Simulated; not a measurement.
# K4F10Sb2, a composed functional: a self-consistent calculation at fixed positions

Program: an electronic-structure code (development build), plane waves with its own PAW datasets. The cell matches entry 1535836 of the Crystallography Open Database, at 0.978 times its volume per atom.

## Input

Lengths are in Å, energies in eV and positions fractional. Keys for the starting density, mixing and convergence are left out.

```yaml
crystal:
  lattice:
    - [3.10829126, 6.79665796, 0.0]
    - [3.10829126, -6.79665796, 0.0]
    - [0.0, 0.0, -6.46072035]
  atoms:
    - { symbol: K, position: [0.7521, 0.2479, 0.75] }
    - { symbol: K, position: [0.2479, 0.7521, 0.25] }
    - { symbol: F, position: [0.3521, 0.1147, 0.9659] }
    - { symbol: F, position: [0.6479, 0.8853, 0.4659] }
    - { symbol: F, position: [0.1147, 0.3521, 0.0341] }
    - { symbol: F, position: [0.8853, 0.6479, 0.5341] }
    - { symbol: F, position: [0.6479, 0.8853, 0.0341] }
    - { symbol: F, position: [0.3521, 0.1147, 0.5341] }
    - { symbol: F, position: [0.8853, 0.6479, 0.9659] }
    - { symbol: F, position: [0.1147, 0.3521, 0.4659] }
    - { symbol: F, position: [0.2302, 0.7698, 0.75] }
    - { symbol: F, position: [0.7698, 0.2302, 0.25] }
    - { symbol: K, position: [0.5702, 0.4298, 0.25] }
    - { symbol: K, position: [0.4298, 0.5702, 0.75] }
    - { symbol: Sb, position: [0.0896, 0.9104, 0.75] }
    - { symbol: Sb, position: [0.9104, 0.0896, 0.25] }
kpoints:
  mp_grid: { grid: [3, 3, 3], shift: [0.5, 0.5, 0.0] }
magnetization:
  spin_polarized: false
scf:
  occupations: { method: fermi_dirac }
  lower_state_search: "off"
hamiltonian:
  pseudopotentials: { kind: paw }
  xc:
    exchange: { pbe: { weight: 1.0, kappa: 1.042, mu: 0.2314 } }
    correlation: pbe
basis:
  ecutwfc: 420
```

## Result

- Free energy: -27287.5504 eV per cell, -1705.4719 eV per atom (its zero depends on the PAW datasets)
- Energy extrapolated to zero smearing: -27287.5504 eV per cell
- Valence electrons: 136
- k-points at the start of the run: 8
- Spin: not polarised

Electrons near each atom are the smooth valence density's integral over a sphere (radii in Å: K 1.40, F 0.96, Sb 1.40). The spheres may overlap, only waves up to 11 Å⁻¹ are summed, and the values aren't ionic charges.

| Atom | Electrons |
|---|---|
| K 1 | 7.82 |
| K 2 | 7.82 |
| F 3 | 6.74 |
| F 4 | 6.74 |
| F 5 | 6.74 |
| F 6 | 6.74 |
| F 7 | 6.74 |
| F 8 | 6.74 |
| F 9 | 6.74 |
| F 10 | 6.74 |
| F 11 | 6.78 |
| F 12 | 6.78 |
| K 13 | 7.87 |
| K 14 | 7.87 |
| Sb 15 | 13.48 |
| Sb 16 | 13.48 |

Long-wave Fourier components of the smooth valence density, as its integral over the cell times exp(-iG·r), in electrons:

| h k l | d, Å | Re | Im |
|---|---|---|---|
| 1 -1 0 | 6.797 | -3.16 | 0.00 |
| 0 1 0 | 5.653 | 13.6 | 0.00 |
| 1 0 0 | 5.653 | 13.6 | 0.00 |
| 1 -1 1 | 4.683 | 23.8 | 0.00 |
| 1 -1 -1 | 4.683 | -23.8 | 0.00 |
| 0 1 1 | 4.255 | -17.4 | 0.00 |
| 0 1 -1 | 4.255 | 17.4 | 0.00 |
| 1 0 1 | 4.255 | 17.4 | 0.00 |
| 1 0 -1 | 4.255 | -17.4 | 0.00 |
| 1 -2 0 | 3.662 | -12.8 | 0.00 |
| 2 -1 0 | 3.662 | -12.8 | 0.00 |
| 2 -2 0 | 3.398 | -38.5 | 0.00 |
| 0 0 2 | 3.230 | -9.82 | 0.00 |
| 1 -2 1 | 3.186 | 29.4 | 0.00 |

This state isn't known to be the ground state.
